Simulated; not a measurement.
# O6Cu7N, PBE +U: a self-consistent calculation at fixed positions

Program: an electronic-structure code (development build), plane waves with its own PAW datasets. The cell is a known structure type with other elements put in, at an estimated volume. It was generated, and needn't be a real material.

## Input

Lengths are in Å, energies in eV and positions fractional. Keys for the starting density, mixing and convergence are left out.

```yaml
crystal:
  lattice:
    - [0.0, 4.51412078, 4.51412078]
    - [4.51412078, 0.0, 4.51412078]
    - [4.51412078, 4.51412078, 0.0]
  atoms:
    - { symbol: O, position: [0.25, 0.25, 0.25] }
    - { symbol: Cu, position: [0.5, 0.0, 0.0] }
    - { symbol: Cu, position: [0.5, 0.0, 0.5] }
    - { symbol: Cu, position: [0.0, 0.5, 0.5] }
    - { symbol: Cu, position: [0.0, 0.5, 0.0] }
    - { symbol: Cu, position: [0.5, 0.5, 0.0] }
    - { symbol: Cu, position: [0.0, 0.0, 0.5] }
    - { symbol: O, position: [0.75, 0.75, 0.75] }
    - { symbol: Cu, position: [0.5, 0.5, 0.5] }
    - { symbol: O, position: [0.125, 0.125, 0.125] }
    - { symbol: O, position: [0.625, 0.125, 0.125] }
    - { symbol: O, position: [0.125, 0.125, 0.625] }
    - { symbol: O, position: [0.125, 0.625, 0.125] }
    - { symbol: "N", position: [0.0, 0.0, 0.0] }
kpoints:
  mp_grid: { grid: [4, 4, 4], shift: [0.0, 0.0, 0.0] }
magnetization:
  spin_polarized: true
scf:
  occupations: { method: gaussian, width: 0.2735 }
hamiltonian:
  pseudopotentials: { kind: paw }
  xc: pbe
  hubbard:
    projectors: all-electron-ortho-atomic
    sites: [{ species: Cu, l: d, u_eff: 1.34 }]
basis:
  ecutwfc: 420
```

## Result

- Free energy: -50140.2271 eV per cell, -3581.4448 eV per atom (its zero depends on the PAW datasets)
- Energy extrapolated to zero smearing: -50140.0610 eV per cell
- Valence electrons: 174
- k-points at the start of the run: 8
- Spin: collinear, with every site's spin moment under 0.01 μB

Electrons near each atom are the smooth valence density's integral over a sphere (radii in Å: O 0.95, Cu 1.40, N 1.02). The spheres may overlap, only waves up to 11 Å⁻¹ are summed, and the values aren't ionic charges.

| Atom | Electrons |
|---|---|
| O 1 | 5.47 |
| Cu 2 | 18.65 |
| Cu 3 | 18.65 |
| Cu 4 | 18.65 |
| Cu 5 | 18.65 |
| Cu 6 | 18.65 |
| Cu 7 | 18.65 |
| O 8 | 5.45 |
| Cu 9 | 18.00 |
| O 10 | 5.53 |
| O 11 | 5.53 |
| O 12 | 5.53 |
| O 13 | 5.53 |
| N 14 | 4.19 |

Long-wave Fourier components of the smooth valence density, as its integral over the cell times exp(-iG·r), in electrons:

| h k l | d, Å | Re | Im |
|---|---|---|---|
| 0 0 1 | 5.213 | -5.21 | -7.56 |
| 0 1 0 | 5.213 | -5.21 | -7.56 |
| 1 0 0 | 5.213 | -5.21 | -7.56 |
| 1 1 1 | 5.213 | -5.21 | 7.56 |
| 0 1 1 | 4.514 | -23.0 | 0.00 |
| 1 0 1 | 4.514 | -23.0 | 0.00 |
| 1 1 0 | 4.514 | -23.0 | 0.00 |
| 0 1 -1 | 3.192 | -2.54 | 0.00 |
| 1 0 -1 | 3.192 | -2.54 | 0.00 |
| 1 1 2 | 3.192 | -2.54 | 0.00 |
| 1 2 1 | 3.192 | -2.54 | 0.00 |
| 1 -1 0 | 3.192 | -2.54 | 0.00 |
| 2 1 1 | 3.192 | -2.54 | 0.00 |
| 0 1 2 | 2.722 | -16.8 | -5.87 |

This state isn't known to be the ground state.
